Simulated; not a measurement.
# Ag2Te2, PBE: a self-consistent calculation at fixed positions

Program: an electronic-structure code (development build), plane waves with its own PAW datasets. The cell is a known structure type with other elements put in, then strained and with its atoms displaced. It was generated, and needn't be a real material.

## Input

Lengths are in Å, energies in eV and positions fractional. Keys for the starting density, mixing and convergence are left out.

```yaml
crystal:
  lattice:
    - [4.504814, 0.041857, 0.016049]
    - [-2.216157, 3.86153, 0.031013]
    - [0.026261, 0.073757, 7.179886]
  atoms:
    - { symbol: Ag, position: [0.335327, 0.673684, 0.015564] }
    - { symbol: Ag, position: [0.718893, 0.359256, 0.496944] }
    - { symbol: Te, position: [0.338966, 0.672102, 0.370302] }
    - { symbol: Te, position: [0.654086, 0.301562, 0.891568] }
kpoints:
  mp_grid: { grid: [5, 5, 3], shift: [0.5, 0.5, 0.5] }
magnetization:
  spin_polarized: false
scf:
  occupations: { method: fermi_dirac }
  lower_state_search: "off"
hamiltonian:
  pseudopotentials: { kind: paw }
  xc: pbe
basis:
  ecutwfc: 420
```

## Result

- Free energy: -29140.4645 eV per cell, -7285.1161 eV per atom (its zero depends on the PAW datasets)
- Energy extrapolated to zero smearing: -29140.4045 eV per cell
- Valence electrons: 70
- k-points at the start of the run: 38
- Spin: not polarised

Electrons near each atom are the smooth valence density's integral over a sphere (radii in Å: Ag 1.40, Te 1.40). The spheres may overlap, only waves up to 11 Å⁻¹ are summed, and the values aren't ionic charges.

| Atom | Electrons |
|---|---|
| Ag 1 | 18.17 |
| Ag 2 | 18.06 |
| Te 3 | 14.14 |
| Te 4 | 14.08 |

Long-wave Fourier components of the smooth valence density, as the integral over the cell of the density times exp(-iG·r), in electrons:

| h k l | d, Å | Re | Im |
|---|---|---|---|
| 0 0 1 | 7.179 | 1.22 | -3.44 |
| 1 0 0 | 3.928 | -22.9 | 1.53 |
| 0 1 0 | 3.881 | -25.0 | 0.93 |
| 1 -1 0 | 3.865 | -29.4 | 1.89 |
| 0 0 2 | 3.589 | 29.5 | 19.0 |
| 1 0 1 | 3.469 | -18.0 | -11.5 |
| 0 1 1 | 3.443 | 17.1 | 11.1 |
| 1 0 -1 | 3.422 | 7.56 | -13.5 |
| 1 -1 -1 | 3.409 | -12.4 | 8.82 |
| 1 -1 1 | 3.397 | 12.9 | 10.2 |
| 0 1 -1 | 3.386 | -10.6 | 6.51 |
| 1 0 2 | 2.671 | -10.7 | -4.59 |
| 0 1 2 | 2.662 | -10.0 | -6.74 |
| 1 -1 -2 | 2.635 | -15.4 | 7.00 |

This state isn't known to be the ground state.
